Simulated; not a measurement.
# NiO3Bi, PBEsol with spin-orbit coupling: a self-consistent calculation at fixed positions

Program: an electronic-structure code (development build), plane waves with its own PAW datasets. The cell is a known structure type with other elements put in, at an estimated volume. It was generated, and needn't be a real material.

## Input

Lengths are in Å, energies in eV and positions fractional. Keys for the starting density, mixing and convergence are left out.

```yaml
crystal:
  lattice:
    - [3.970365, 0.0, 0.0]
    - [0.027718, 3.970264, 0.0]
    - [0.027718, 0.027527, 3.970174]
  atoms:
    - { symbol: Ni, position: [0.5, 0.5, 0.5], spin: 2, spin_axis: [0.00698, 0.00693, 0.99995] }
    - { symbol: O, position: [0.0, 0.5, 0.5] }
    - { symbol: O, position: [0.5, 0.0, 0.5] }
    - { symbol: O, position: [0.5, 0.5, 0.0] }
    - { symbol: Bi, position: [0.0, 0.0, 0.0] }
kpoints:
  mp_grid: { grid: [5, 5, 5], shift: [0.0, 0.0, 0.0] }
magnetization:
  noncollinear: true
  spin_orbit: true
scf:
  occupations: { method: fermi_dirac }
hamiltonian:
  pseudopotentials: { kind: paw_fr }
  xc: pbesol
basis:
  ecutwfc: 420
```

## Result

- Free energy: -19766.6360 eV per cell, -3953.3272 eV per atom (its zero depends on the PAW datasets)
- Energy extrapolated to zero smearing: -19766.6140 eV per cell
- Valence electrons: 51
- k-points at the start of the run: 63
- Spin: spinor wavefunctions, with every site's spin moment under 0.01 μB

Electrons near each atom are the smooth valence density's integral over a sphere (radii in Å: Ni 1.38, O 0.95, Bi 1.40). The spheres may overlap, only waves up to 11 Å⁻¹ are summed, and the values aren't ionic charges.

| Atom | Electrons |
|---|---|
| Ni 1 | 18.08 |
| O 2 | 5.52 |
| O 3 | 5.52 |
| O 4 | 5.52 |
| Bi 5 | 12.38 |

Long-wave Fourier components of the smooth valence density, as the integral over the cell of the density times exp(-iG·r), in electrons:

| h k l | d, Å | Re | Im |
|---|---|---|---|
| 0 0 1 | 3.970 | -10.1 | 0.00 |
| 1 0 0 | 3.970 | -10.1 | 0.00 |
| 0 1 0 | 3.970 | -10.1 | 0.00 |
| 1 0 1 | 2.817 | 16.0 | 0.00 |
| 0 1 1 | 2.817 | 16.0 | 0.00 |
| 1 1 0 | 2.817 | 16.0 | 0.00 |
| 1 0 -1 | 2.798 | 15.9 | 0.00 |
| 1 -1 0 | 2.798 | 15.9 | 0.00 |
| 0 1 -1 | 2.798 | 15.9 | 0.00 |
| 1 1 1 | 2.308 | 4.63 | 0.00 |
| 1 -1 -1 | 2.287 | 4.52 | 0.00 |
| 1 1 -1 | 2.287 | 4.52 | 0.00 |
| 1 -1 1 | 2.287 | 4.52 | 0.00 |
| 0 0 2 | 1.985 | 23.5 | 0.00 |

This state isn't known to be the ground state.
